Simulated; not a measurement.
# TbO2, r2SCAN +U: a self-consistent calculation at fixed positions

Program: an electronic-structure code (development build), plane waves with its own PAW datasets. The cell is a known structure type with other elements put in, at an estimated volume. It was generated, and needn't be a real material.

## Input

Lengths are in Å, energies in eV and positions fractional. Keys for the starting density, mixing and convergence are left out.

```yaml
crystal:
  lattice:
    - [0.0, 2.55705211, 2.55705211]
    - [2.55705211, 0.0, 2.55705211]
    - [2.55705211, 2.55705211, 0.0]
  atoms:
    - { symbol: Tb, position: [0.0, 0.0, 0.0], spin: 7.0 }
    - { symbol: O, position: [0.25, 0.25, 0.25] }
    - { symbol: O, position: [0.75, 0.75, 0.75] }
kpoints:
  mp_grid: { grid: [6, 6, 6], shift: [0.0, 0.0, 0.0] }
magnetization:
  spin_polarized: true
scf:
  occupations: { method: fermi_dirac }
hamiltonian:
  pseudopotentials: { kind: paw }
  xc: r2scan
  hubbard:
    projectors: all-electron-ortho-atomic
    sites: [{ species: Tb, l: f, u_eff: 2.69 }]
basis:
  ecutwfc: 500
```

## Result

- Free energy: -11098.1007 eV per cell, -3699.3669 eV per atom (its zero depends on the PAW datasets)
- Energy extrapolated to zero smearing: -11098.1002 eV per cell
- Valence electrons: 31
- k-points at the start of the run: 16
- Spin: collinear
- Total spin moment of the cell: about 7.0 μB

Electrons near each atom are the smooth valence density's integral over a sphere (radii in Å: Tb 1.40, O 0.95). The spheres may overlap, only waves up to 11 Å⁻¹ are summed, and the values aren't ionic charges. The spin moments are the program's own, from other spheres that don't overlap.

| Atom | Electrons | Spin moment, μB |
|---|---|---|
| Tb 1 | 17.00 | 6.53 |
| O 2 | 5.83 | 0.19 |
| O 3 | 5.83 | 0.19 |

Eigenvalues of the Hubbard occupation matrices (spin up; spin down):

- Tb 1 4f: 0.99 0.99 0.99 0.99 0.99 0.99 0.99; 0.03 0.03 0.03 0.08 0.08 0.08 0.21

Long-wave Fourier components of the smooth valence density, as its integral over the cell times exp(-iG·r), in electrons:

| h k l | d, Å | Re | Im |
|---|---|---|---|
| 0 1 0 | 2.953 | 11.2 | 0.00 |
| 1 0 0 | 2.953 | 11.2 | 0.00 |
| 1 1 1 | 2.953 | 11.2 | 0.00 |
| 0 0 1 | 2.953 | 11.2 | 0.00 |
| 0 1 1 | 2.557 | 1.71 | 0.00 |
| 1 0 1 | 2.557 | 1.71 | 0.00 |
| 1 1 0 | 2.557 | 1.71 | 0.00 |
| 1 1 2 | 1.808 | 11.6 | 0.00 |
| 1 -1 0 | 1.808 | 11.6 | 0.00 |
| 0 1 -1 | 1.808 | 11.6 | 0.00 |
| 1 0 -1 | 1.808 | 11.6 | 0.00 |
| 1 2 1 | 1.808 | 11.6 | 0.00 |
| 2 1 1 | 1.808 | 11.6 | 0.00 |
| 0 2 1 | 1.542 | 4.71 | 0.00 |

This state isn't known to be the ground state. An open f shell has many self-consistent states, and a run often ends in a higher one.
